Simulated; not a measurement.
# CdBa2, HSE06: a self-consistent calculation at fixed positions

Program: an electronic-structure code (development build), plane waves with its own PAW datasets. The cell is strained, with displaced atoms. It was generated, and needn't be a real material.

## Input

Lengths are in Å, energies in eV and positions fractional. Keys for the starting density, mixing and convergence are left out.

```yaml
crystal:
  lattice:
    - [-0.000263, 4.276723, -0.058442]
    - [4.325639, -0.000263, 0.022906]
    - [2.121937, 2.242199, -7.739578]
  atoms:
    - { symbol: Cd, position: [0.032584, 0.989137, 0.99474] }
    - { symbol: Ba, position: [0.366399, 0.32725, 0.275213] }
    - { symbol: Ba, position: [0.653929, 0.590696, 0.746536] }
kpoints:
  mp_grid: { grid: [3, 3, 1], shift: [0, 0, 0] }
magnetization:
  spin_polarized: false
scf:
  occupations: { method: gaussian, width: 0.0453 }
hamiltonian:
  pseudopotentials: { kind: paw }
  xc: hse06
basis:
  ecutwfc: 420
```

## Result

The hybrid ran on the mesh above. Its free energy and density were then corrected to a 5×4×3 mesh, by adding the change that a PBE run showed between the two meshes.

- Free energy: -20167.4439 eV per cell, -6722.4813 eV per atom (its zero depends on the PAW datasets)
- Valence electrons: 40
- k-points at the start of the run: 5
- Spin: not polarised

Electrons near each atom are the smooth valence density's integral over a sphere (radii in Å: Cd 1.40, Ba 1.40). The spheres may overlap, only waves up to 11 Å⁻¹ are summed, and the values aren't ionic charges.

| Atom | Electrons |
|---|---|
| Cd 1 | 18.70 |
| Ba 2 | 7.33 |
| Ba 3 | 7.34 |

Long-wave Fourier components of the smooth valence density, as its integral over the cell times exp(-iG·r), in electrons:

| h k l | d, Å | Re | Im |
|---|---|---|---|
| 0 0 1 | 7.719 | 17.3 | 0.73 |
| 0 1 0 | 4.177 | 9.00 | -0.74 |
| 0 1 1 | 4.154 | 8.96 | 0.27 |
| 1 0 1 | 4.149 | 8.19 | -1.74 |
| 1 0 0 | 4.092 | 9.13 | -2.81 |
| 0 0 2 | 3.860 | 6.06 | 2.33 |
| 1 0 2 | 3.333 | 20.1 | -3.18 |
| 0 1 -1 | 3.329 | 20.3 | 2.53 |
| 0 1 2 | 3.294 | 20.4 | 2.67 |
| 1 0 -1 | 3.246 | 20.2 | -3.31 |
| 1 1 1 | 3.041 | 20.4 | -0.53 |
| 1 -1 0 | 3.041 | 19.8 | -5.88 |
| 1 -1 1 | 2.855 | 12.4 | -3.01 |
| 1 1 2 | 2.841 | 12.6 | -0.93 |

This state isn't known to be the ground state.
